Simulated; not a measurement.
# Tl2W, r2SCAN: a self-consistent calculation at fixed positions

Program: an electronic-structure code (development build), plane waves with its own PAW datasets. The cell is a known structure type with other elements put in, at an estimated volume. It was generated, and needn't be a real material.

## Input

Lengths are in Å, energies in eV and positions fractional. Keys for the starting density, mixing and convergence are left out.

```yaml
crystal:
  lattice:
    - [0.0, 3.72001544, 0.0]
    - [3.72001544, 0.0, 0.0]
    - [1.86000821, 1.86000821, -4.53160582]
  atoms:
    - { symbol: Tl, position: [0.3347, 0.3347, 0.3306] }
    - { symbol: Tl, position: [0.6653, 0.6653, 0.6694] }
    - { symbol: W, position: [0.0, 0.0, 0.0] }
kpoints:
  mp_grid: { grid: [5, 5, 4], shift: [0.5, 0.5, 0.5] }
magnetization:
  spin_polarized: false
scf:
  occupations: { method: fermi_dirac }
  lower_state_search: "off"
hamiltonian:
  pseudopotentials: { kind: paw }
  xc: r2scan
basis:
  ecutwfc: 500
```

## Result

- Free energy: -33310.4924 eV per cell, -11103.4975 eV per atom (its zero depends on the PAW datasets)
- Energy extrapolated to zero smearing: -33310.4554 eV per cell
- Valence electrons: 40
- k-points at the start of the run: 30
- Spin: not polarised

Electrons near each atom are the smooth valence density's integral over a sphere (radii in Å: Tl 1.40, W 1.40). The spheres may overlap, only waves up to 11 Å⁻¹ are summed, and the values aren't ionic charges.

| Atom | Electrons |
|---|---|
| Tl 1 | 11.48 |
| Tl 2 | 11.48 |
| W 3 | 12.12 |

Long-wave Fourier components of the smooth valence density, as its integral over the cell times exp(-iG·r), in electrons:

| h k l | d, Å | Re | Im |
|---|---|---|---|
| 0 0 1 | 4.532 | 1.01 | 0.00 |
| 0 1 0 | 3.441 | 0.38 | 0.00 |
| 0 1 1 | 3.441 | 0.38 | 0.00 |
| 1 0 0 | 3.441 | 0.38 | 0.00 |
| 1 0 1 | 3.441 | 0.38 | 0.00 |
| 1 -1 0 | 2.630 | 18.0 | 0.00 |
| 1 1 1 | 2.630 | 18.0 | 0.00 |
| 0 1 -1 | 2.345 | 15.2 | 0.00 |
| 1 0 -1 | 2.345 | 15.2 | 0.00 |
| 0 1 2 | 2.345 | 15.2 | 0.00 |
| 1 0 2 | 2.345 | 15.2 | 0.00 |
| 1 1 0 | 2.275 | 0.25 | 0.00 |
| 1 -1 1 | 2.275 | 0.24 | 0.00 |
| 1 -1 -1 | 2.275 | 0.24 | 0.00 |

This state isn't known to be the ground state.
